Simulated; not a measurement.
# Hg2Ce, a composed functional: a self-consistent calculation at fixed positions

Program: an electronic-structure code (development build), plane waves with its own PAW datasets. The cell is a known structure type with other elements put in, at an estimated volume. It was generated, and needn't be a real material.

## Input

Lengths are in Å, energies in eV and positions fractional. Keys for the starting density, mixing and convergence are left out.

```yaml
crystal:
  lattice:
    - [4.902424, 0.0, 0.0]
    - [-2.451212, 4.245625, 0.0]
    - [0.0, 0.0, 3.518869]
  atoms:
    - { symbol: Hg, position: [0.3333, 0.6667, 0.46] }
    - { symbol: Hg, position: [0.6667, 0.3333, 0.54] }
    - { symbol: Ce, position: [0.0, 0.0, 0.0] }
kpoints:
  mp_grid: { grid: [4, 4, 5], shift: [0.0, 0.0, 0.0] }
magnetization:
  spin_polarized: false
scf:
  occupations: { method: fermi_dirac }
  lower_state_search: "off"
hamiltonian:
  pseudopotentials: { kind: paw }
  xc:
    exchange: { pbe: { weight: 1.0, kappa: 1.244, mu: 0.2513 } }
    correlation: { pbe: { weight: 1.0, beta: 0.0617 } }
basis:
  ecutwfc: 420
```

## Result

- Free energy: -34382.8184 eV per cell, -11460.9395 eV per atom (its zero depends on the PAW datasets)
- Energy extrapolated to zero smearing: -34382.6895 eV per cell
- Valence electrons: 52
- k-points at the start of the run: 27
- Spin: not polarised

Electrons near each atom are the smooth valence density's integral over a sphere (radii in Å: Hg 1.40, Ce 1.40). The spheres may overlap, only waves up to 11 Å⁻¹ are summed, and the values aren't ionic charges.

| Atom | Electrons |
|---|---|
| Hg 1 | 18.72 |
| Hg 2 | 18.72 |
| Ce 3 | 9.34 |

Long-wave Fourier components of the smooth valence density, as its integral over the cell times exp(-iG·r), in electrons:

| h k l | d, Å | Re | Im |
|---|---|---|---|
| 1 0 0 | 4.246 | -8.47 | 0.00 |
| 0 1 0 | 4.246 | -8.47 | 0.00 |
| 1 -1 0 | 4.246 | -8.49 | 0.00 |
| 0 0 1 | 3.519 | -21.5 | 0.00 |
| 1 0 1 | 2.709 | 9.84 | 0.00 |
| 1 0 -1 | 2.709 | 19.7 | 0.00 |
| 0 1 1 | 2.709 | 19.7 | 0.00 |
| 0 1 -1 | 2.709 | 9.84 | 0.00 |
| 1 -1 1 | 2.709 | 19.7 | 0.00 |
| 1 -1 -1 | 2.709 | 9.85 | 0.00 |
| 1 1 0 | 2.451 | 23.4 | 0.00 |
| 2 -1 0 | 2.451 | 23.4 | 0.00 |
| 1 -2 0 | 2.451 | 23.4 | 0.00 |
| 2 0 0 | 2.123 | -6.47 | 0.00 |

This state isn't known to be the ground state.
